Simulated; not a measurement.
# PdCoO2, r2SCAN +U: a self-consistent calculation at fixed positions

Program: an electronic-structure code (development build), plane waves with its own PAW datasets. The cell is strained, with displaced atoms. It was generated, and needn't be a real material.

## Input

Lengths are in Å, energies in eV and positions fractional. Keys for the starting density, mixing and convergence are left out.

```yaml
crystal:
  lattice:
    - [1.46925, 2.422478, -0.048666]
    - [-1.390585, 2.377061, 0.011178]
    - [-0.151589, -1.645188, 6.025909]
  atoms:
    - { symbol: Pd, position: [0.006505, 0.079173, 0.008821], spin: 1.0 }
    - { symbol: Co, position: [0.474757, 0.500813, 0.488366], spin: 3.0 }
    - { symbol: O, position: [0.07358, 0.113985, 0.328034] }
    - { symbol: O, position: [0.915289, 0.921034, 0.67808] }
kpoints:
  mp_grid: { grid: [7, 7, 3], shift: [0.0, 0.0, 0.0] }
magnetization:
  spin_polarized: true
scf:
  occupations: { method: fermi_dirac }
hamiltonian:
  pseudopotentials: { kind: paw }
  xc: r2scan
  hubbard:
    projectors: all-electron-ortho-atomic
    sites: [{ species: Co, l: d, u_eff: 1.12 }]
basis:
  ecutwfc: 500
```

## Result

- Free energy: -13252.4793 eV per cell, -3313.1198 eV per atom (its zero depends on the PAW datasets)
- Energy extrapolated to zero smearing: -13252.4587 eV per cell
- Valence electrons: 47
- k-points at the start of the run: 74
- Spin: collinear
- Total spin moment of the cell: about 0.0 μB

Electrons near each atom are the smooth valence density's integral over a sphere (radii in Å: Pd 1.40, Co 1.39, O 0.95). The spheres may overlap, only waves up to 11 Å⁻¹ are summed, and the values aren't ionic charges. The spin moments are the program's own, from other spheres that don't overlap.

| Atom | Electrons | Spin moment, μB |
|---|---|---|
| Pd 1 | 17.52 | 0.01 |
| Co 2 | 17.70 | 0.00 |
| O 3 | 5.82 | 0.00 |
| O 4 | 5.72 | 0.00 |

Eigenvalues of the Hubbard occupation matrices (spin up; spin down):

- Co 2 3d: 0.34 0.36 0.98 0.99 0.99; 0.34 0.36 0.98 0.98 0.99

Long-wave Fourier components of the smooth valence density, as its integral over the cell times exp(-iG·r), in electrons:

| h k l | d, Å | Re | Im |
|---|---|---|---|
| 0 0 1 | 6.009 | -4.58 | -1.89 |
| 0 0 2 | 3.005 | 18.7 | 0.69 |
| 1 0 0 | 2.452 | 5.20 | -1.93 |
| 1 0 -1 | 2.427 | 20.7 | 1.10 |
| 0 1 0 | 2.408 | 3.32 | -5.10 |
| 1 1 -1 | 2.382 | 1.67 | -5.40 |
| 0 1 -1 | 2.322 | 19.8 | -4.76 |
| 1 1 0 | 2.310 | 21.4 | -3.19 |
| 0 1 1 | 2.158 | 11.4 | -2.87 |
| 1 0 1 | 2.140 | 12.5 | 1.46 |
| 1 1 -2 | 2.130 | 11.0 | -3.04 |
| 1 0 -2 | 2.092 | -7.75 | 0.02 |
| 0 0 3 | 2.003 | 4.14 | -3.73 |
| 0 1 -2 | 1.984 | -8.15 | -0.94 |

This state isn't known to be the ground state.
